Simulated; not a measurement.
# Li2Mn2O6, r2SCAN: a self-consistent calculation at fixed positions

Program: an electronic-structure code (development build), plane waves with its own PAW datasets. The cell is a known structure type with other elements put in, at an estimated volume. It was generated, and needn't be a real material.

## Input

Lengths are in Å, energies in eV and positions fractional. Keys for the starting density, mixing and convergence are left out.

```yaml
crystal:
  lattice:
    - [2.51275266, 4.3522083, 0.0]
    - [-2.51275266, 4.3522083, 0.0]
    - [0.0, -2.90147187, 4.50893512]
  atoms:
    - { symbol: Li, position: [0.3021, 0.3021, 0.9063] }
    - { symbol: Li, position: [0.8021, 0.8021, 0.4063] }
    - { symbol: Mn, position: [0.0192, 0.0192, 0.0576] }
    - { symbol: Mn, position: [0.5192, 0.5192, 0.5576] }
    - { symbol: O, position: [0.1311, 0.3783, 0.2499] }
    - { symbol: O, position: [0.7405, 0.1311, 0.2499] }
    - { symbol: O, position: [0.3783, 0.7405, 0.2499] }
    - { symbol: O, position: [0.2405, 0.8783, 0.7499] }
    - { symbol: O, position: [0.8783, 0.6311, 0.7499] }
    - { symbol: O, position: [0.6311, 0.2405, 0.7499] }
kpoints:
  mp_grid: { grid: [4, 4, 4], shift: [0.0, 0.0, 0.5] }
magnetization:
  spin_polarized: false
scf:
  occupations: { method: fermi_dirac, width: 0.1337 }
  lower_state_search: "off"
hamiltonian:
  pseudopotentials: { kind: paw }
  xc: r2scan
basis:
  ecutwfc: 500
```

## Result

- Free energy: -11628.6573 eV per cell, -1162.8657 eV per atom (its zero depends on the PAW datasets)
- Energy extrapolated to zero smearing: -11628.3954 eV per cell
- Valence electrons: 72
- k-points at the start of the run: 10
- Spin: not polarised

Electrons near each atom are the smooth valence density's integral over a sphere (radii in Å: Li 1.40, Mn 1.40, O 0.95). The spheres may overlap, only waves up to 11 Å⁻¹ are summed, and the values aren't ionic charges.

| Atom | Electrons |
|---|---|
| Li 1 | 3.37 |
| Li 2 | 3.37 |
| Mn 3 | 15.50 |
| Mn 4 | 15.50 |
| O 5 | 5.61 |
| O 6 | 5.61 |
| O 7 | 5.61 |
| O 8 | 5.61 |
| O 9 | 5.61 |
| O 10 | 5.61 |

Long-wave Fourier components of the smooth valence density, as its integral over the cell times exp(-iG·r), in electrons:

| h k l | d, Å | Re | Im |
|---|---|---|---|
| 1 1 0 | 3.660 | 22.7 | -1.92 |
| 0 1 -1 | 3.660 | 22.7 | 1.92 |
| 1 0 -1 | 3.660 | 22.7 | 1.92 |
| 0 1 1 | 2.670 | 14.0 | -11.4 |
| 1 0 1 | 2.670 | 14.0 | -11.4 |
| 1 1 -2 | 2.670 | 14.0 | 11.4 |
| 1 2 -1 | 2.513 | 10.5 | 0.00 |
| 1 -1 0 | 2.513 | 10.5 | 0.00 |
| 2 1 -1 | 2.513 | 10.5 | 0.00 |
| 0 0 2 | 2.255 | -7.22 | -8.14 |
| 1 2 0 | 2.195 | 16.1 | 0.04 |
| 1 2 -2 | 2.195 | -16.1 | 0.04 |
| 2 1 0 | 2.195 | -16.1 | -0.04 |
| 1 -1 1 | 2.195 | 16.1 | 0.04 |

This state isn't known to be the ground state.
